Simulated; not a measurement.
# Cu2Cr4S8, r2SCAN: a self-consistent calculation at fixed positions

Program: an electronic-structure code (development build), plane waves with its own PAW datasets. The cell matches entry 9014559 of the Crystallography Open Database, at 1.041 times its volume per atom.

## Input

Lengths are in Å, energies in eV and positions fractional. Keys for the starting density, mixing and convergence are left out.

```yaml
crystal:
  lattice:
    - [0.0, 4.976764, 4.976764]
    - [4.976764, 0.0, 4.976764]
    - [4.976764, 4.976764, 0.0]
  atoms:
    - { symbol: Cu, position: [0.0, 0.0, 0.0] }
    - { symbol: Cu, position: [0.25, 0.25, 0.25] }
    - { symbol: Cr, position: [0.625, 0.625, 0.625] }
    - { symbol: Cr, position: [0.125, 0.625, 0.625] }
    - { symbol: Cr, position: [0.625, 0.625, 0.125] }
    - { symbol: Cr, position: [0.625, 0.125, 0.625] }
    - { symbol: S, position: [0.385, 0.385, 0.385] }
    - { symbol: S, position: [0.405, 0.865, 0.865] }
    - { symbol: S, position: [0.385, 0.385, 0.845] }
    - { symbol: S, position: [0.865, 0.405, 0.865] }
    - { symbol: S, position: [0.845, 0.385, 0.385] }
    - { symbol: S, position: [0.865, 0.865, 0.865] }
    - { symbol: S, position: [0.385, 0.845, 0.385] }
    - { symbol: S, position: [0.865, 0.865, 0.405] }
kpoints:
  mp_grid: { grid: [3, 3, 3], shift: [0.0, 0.0, 0.0] }
magnetization:
  spin_polarized: false
scf:
  occupations: { method: gaussian, width: 0.1823 }
  lower_state_search: "off"
hamiltonian:
  pseudopotentials: { kind: paw }
  xc: r2scan
basis:
  ecutwfc: 500
```

## Result

- Free energy: -34044.9826 eV per cell, -2431.7845 eV per atom (its zero depends on the PAW datasets)
- Energy extrapolated to zero smearing: -34044.7775 eV per cell
- Valence electrons: 142
- k-points at the start of the run: 4
- Spin: not polarised

Electrons near each atom are the smooth valence density's integral over a sphere (radii in Å: Cu 1.40, Cr 1.40, S 1.32). The spheres may overlap, only waves up to 11 Å⁻¹ are summed, and the values aren't ionic charges.

| Atom | Electrons |
|---|---|
| Cu 1 | 18.64 |
| Cu 2 | 18.64 |
| Cr 3 | 13.48 |
| Cr 4 | 13.48 |
| Cr 5 | 13.48 |
| Cr 6 | 13.48 |
| S 7 | 5.44 |
| S 8 | 5.44 |
| S 9 | 5.44 |
| S 10 | 5.44 |
| S 11 | 5.44 |
| S 12 | 5.44 |
| S 13 | 5.44 |
| S 14 | 5.44 |

Long-wave Fourier components of the smooth valence density, as its integral over the cell times exp(-iG·r), in electrons:

| h k l | d, Å | Re | Im |
|---|---|---|---|
| 0 0 1 | 5.747 | -2.42 | 2.42 |
| 0 1 0 | 5.747 | -2.42 | 2.42 |
| 1 0 0 | 5.747 | -2.42 | 2.42 |
| 1 1 1 | 5.747 | -2.42 | -2.42 |
| 0 1 -1 | 3.519 | 31.3 | 0.00 |
| 1 0 -1 | 3.519 | 31.3 | 0.00 |
| 1 1 2 | 3.519 | 31.3 | 0.00 |
| 1 2 1 | 3.519 | 31.3 | 0.00 |
| 1 -1 0 | 3.519 | 31.3 | 0.00 |
| 2 1 1 | 3.519 | 31.3 | 0.00 |
| 0 1 2 | 3.001 | 27.2 | 27.2 |
| 0 2 1 | 3.001 | 27.2 | 27.2 |
| 1 0 2 | 3.001 | 27.2 | 27.2 |
| 1 1 -1 | 3.001 | 27.2 | -27.2 |

This state isn't known to be the ground state.
